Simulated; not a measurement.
# Ag4Sc4O8, r2SCAN: a self-consistent calculation at fixed positions

Program: an electronic-structure code (development build), plane waves with its own PAW datasets. The cell is a slab in vacuum. It was generated, and needn't be a real material.

## Input

Lengths are in Å, energies in eV and positions fractional. Keys for the starting density, mixing and convergence are left out.

```yaml
crystal:
  lattice:
    - [12.372591, 0.0, 0.0]
    - [0.211611, -3.170462, 0.0]
    - [0.0, 0.0, 21.49659694]
  atoms:
    - { symbol: Ag, position: [0.247333, 0.565089, 0.43299489] }
    - { symbol: Ag, position: [0.254117, 0.040626, 0.55864609] }
    - { symbol: Ag, position: [0.753467, 0.040776, 0.47546342] }
    - { symbol: Ag, position: [0.772014, 0.519364, 0.60263191] }
    - { symbol: Sc, position: [0.999294, 0.079103, 0.39541142] }
    - { symbol: Sc, position: [0.008092, 0.52964, 0.52358653] }
    - { symbol: Sc, position: [0.500015, 0.072847, 0.39734562] }
    - { symbol: Sc, position: [0.500344, 0.574, 0.51998239] }
    - { symbol: O, position: [0.081675, 0.583977, 0.43089254] }
    - { symbol: O, position: [0.097182, 0.076824, 0.56297787] }
    - { symbol: O, position: [0.589606, 0.042893, 0.47447076] }
    - { symbol: O, position: [0.579104, 0.543917, 0.60458858] }
    - { symbol: O, position: [0.418445, 0.600753, 0.43897802] }
    - { symbol: O, position: [0.423473, 0.040974, 0.55812922] }
    - { symbol: O, position: [0.914284, 0.094319, 0.47376558] }
    - { symbol: O, position: [0.925332, 0.522499, 0.59922693] }
kpoints:
  mp_grid: { grid: [2, 6, 1], shift: [0.5, 0.5, 0.0] }
magnetization:
  spin_polarized: false
scf:
  occupations: { method: gaussian, width: 0.0569 }
  lower_state_search: "off"
hamiltonian:
  pseudopotentials: { kind: paw }
  xc: r2scan
efield:
  axis: 3
  dipole_correction: true
  amplitude: 0.258
basis:
  ecutwfc: 500
```

## Result

- Free energy: -43529.1004 eV per cell, -2720.5688 eV per atom (its zero depends on the PAW datasets)
- Energy extrapolated to zero smearing: -43529.0881 eV per cell
- Valence electrons: 168
- k-points at the start of the run: 6
- Spin: not polarised

Electrons near each atom are the smooth valence density's integral over a sphere (radii in Å: Ag 1.40, Sc 1.40, O 0.95). The spheres may overlap, only waves up to 11 Å⁻¹ are summed, and the values aren't ionic charges.

| Atom | Electrons |
|---|---|
| Ag 1 | 18.07 |
| Ag 2 | 18.18 |
| Ag 3 | 18.18 |
| Ag 4 | 18.06 |
| Sc 5 | 9.91 |
| Sc 6 | 10.19 |
| Sc 7 | 9.79 |
| Sc 8 | 10.36 |
| O 9 | 5.78 |
| O 10 | 5.70 |
| O 11 | 5.76 |
| O 12 | 5.38 |
| O 13 | 5.76 |
| O 14 | 5.69 |
| O 15 | 5.75 |
| O 16 | 5.62 |

Long-wave Fourier components of the smooth valence density, as the integral over the cell of the density times exp(-iG·r), in electrons:

| h k l | d, Å | Re | Im |
|---|---|---|---|
| 0 0 1 | 21.497 | -150 | 2.36 |
| 1 0 0 | 12.345 | 2.48 | -0.88 |
| 0 0 2 | 10.748 | 105 | -3.69 |
| 1 0 1 | 10.705 | -12.9 | 3.07 |
| 1 0 -1 | 10.705 | 9.27 | 1.26 |
| 1 0 2 | 8.106 | 15.9 | -6.17 |
| 1 0 -2 | 8.106 | -15.7 | -3.02 |
| 0 0 3 | 7.165 | -48.1 | 2.66 |
| 1 0 3 | 6.197 | -9.03 | 6.65 |
| 1 0 -3 | 6.197 | 13.0 | 3.05 |
| 2 0 0 | 6.173 | -7.51 | 3.79 |
| 2 0 1 | 5.933 | 5.10 | -15.1 |
| 2 0 -1 | 5.933 | 10.2 | 8.79 |
| 0 0 4 | 5.374 | -1.04 | 1.20 |

This state isn't known to be the ground state.
